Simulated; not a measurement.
# Si2Pt2LaAu6Cu2, revPBE: a self-consistent calculation at fixed positions

Program: an electronic-structure code (development build), plane waves with its own PAW datasets. The cell is a stack of two films. It was generated, and needn't be a real material.

## Input

Lengths are in Å, energies in eV and positions fractional. Keys for the starting density, mixing and convergence are left out.

```yaml
crystal:
  lattice:
    - [4.348901, -0.03225, -0.001359]
    - [0.03225, -4.228612, 0.173512]
    - [-0.004426, -0.565177, 13.337032]
  atoms:
    - { symbol: Si, position: [0.058056, 0.069656, 0.239216] }
    - { symbol: Si, position: [0.073425, 0.04672, 0.036605] }
    - { symbol: Pt, position: [0.090139, 0.667336, 0.334393] }
    - { symbol: Pt, position: [0.59795, 0.161525, 0.333578] }
    - { symbol: La, position: [0.572334, 0.595072, 0.154479] }
    - { symbol: Au, position: [0.333748, 0.493444, 0.605169] }
    - { symbol: Au, position: [0.374387, 0.548662, 0.914678] }
    - { symbol: Au, position: [0.808622, 0.076183, 0.617072] }
    - { symbol: Au, position: [0.826997, 0.086775, 0.896549] }
    - { symbol: Au, position: [0.346466, 0.076153, 0.468385] }
    - { symbol: Au, position: [0.306812, 0.110665, 0.750184] }
    - { symbol: Cu, position: [0.800278, 0.576573, 0.475205] }
    - { symbol: Cu, position: [0.797123, 0.576761, 0.753027] }
kpoints:
  mp_grid: { grid: [4, 4, 2], shift: [0.5, 0.0, 0.5] }
magnetization:
  spin_polarized: false
scf:
  occupations: { method: methfessel_paxton, width: 0.0503 }
  lower_state_search: "off"
hamiltonian:
  pseudopotentials: { kind: paw }
  xc: revpbe
basis:
  ecutwfc: 420
```

## Result

- Free energy: -124809.7441 eV per cell, -9600.7495 eV per atom (its zero depends on the PAW datasets)
- Energy extrapolated to zero smearing: -124809.7439 eV per cell
- Valence electrons: 207
- k-points at the start of the run: 16
- Spin: not polarised

Electrons near each atom are the smooth valence density's integral over a sphere (radii in Å: Si 1.40, Pt 1.40, La 1.40, Au 1.40, Cu 1.40). The spheres may overlap, only waves up to 11 Å⁻¹ are summed, and the values aren't ionic charges.

| Atom | Electrons |
|---|---|
| Si 1 | 4.15 |
| Si 2 | 3.49 |
| Pt 3 | 17.28 |
| Pt 4 | 17.53 |
| La 5 | 8.23 |
| Au 6 | 17.99 |
| Au 7 | 17.71 |
| Au 8 | 17.85 |
| Au 9 | 17.98 |
| Au 10 | 18.39 |
| Au 11 | 17.91 |
| Cu 12 | 18.64 |
| Cu 13 | 18.29 |

Long-wave Fourier components of the smooth valence density, as its integral over the cell times exp(-iG·r), in electrons:

| h k l | d, Å | Re | Im |
|---|---|---|---|
| 0 0 1 | 13.303 | -41.8 | 31.7 |
| 0 0 2 | 6.651 | -2.88 | 28.9 |
| 0 0 3 | 4.434 | 3.68 | 6.37 |
| 1 0 0 | 4.348 | -10.9 | 10.6 |
| 0 1 0 | 4.217 | -8.76 | -9.16 |
| 1 0 -1 | 4.135 | 4.16 | -2.16 |
| 1 0 1 | 4.131 | -3.80 | -1.45 |
| 0 1 1 | 4.120 | 11.1 | 1.64 |
| 0 1 -1 | 3.927 | -10.1 | 5.38 |
| 0 1 2 | 3.704 | -4.08 | 5.41 |
| 1 0 -2 | 3.642 | -3.53 | -4.66 |
| 1 0 2 | 3.637 | -6.32 | -0.60 |
| 0 1 -2 | 3.435 | -0.99 | -2.91 |
| 0 0 4 | 3.326 | -5.61 | 7.60 |

This state isn't known to be the ground state.
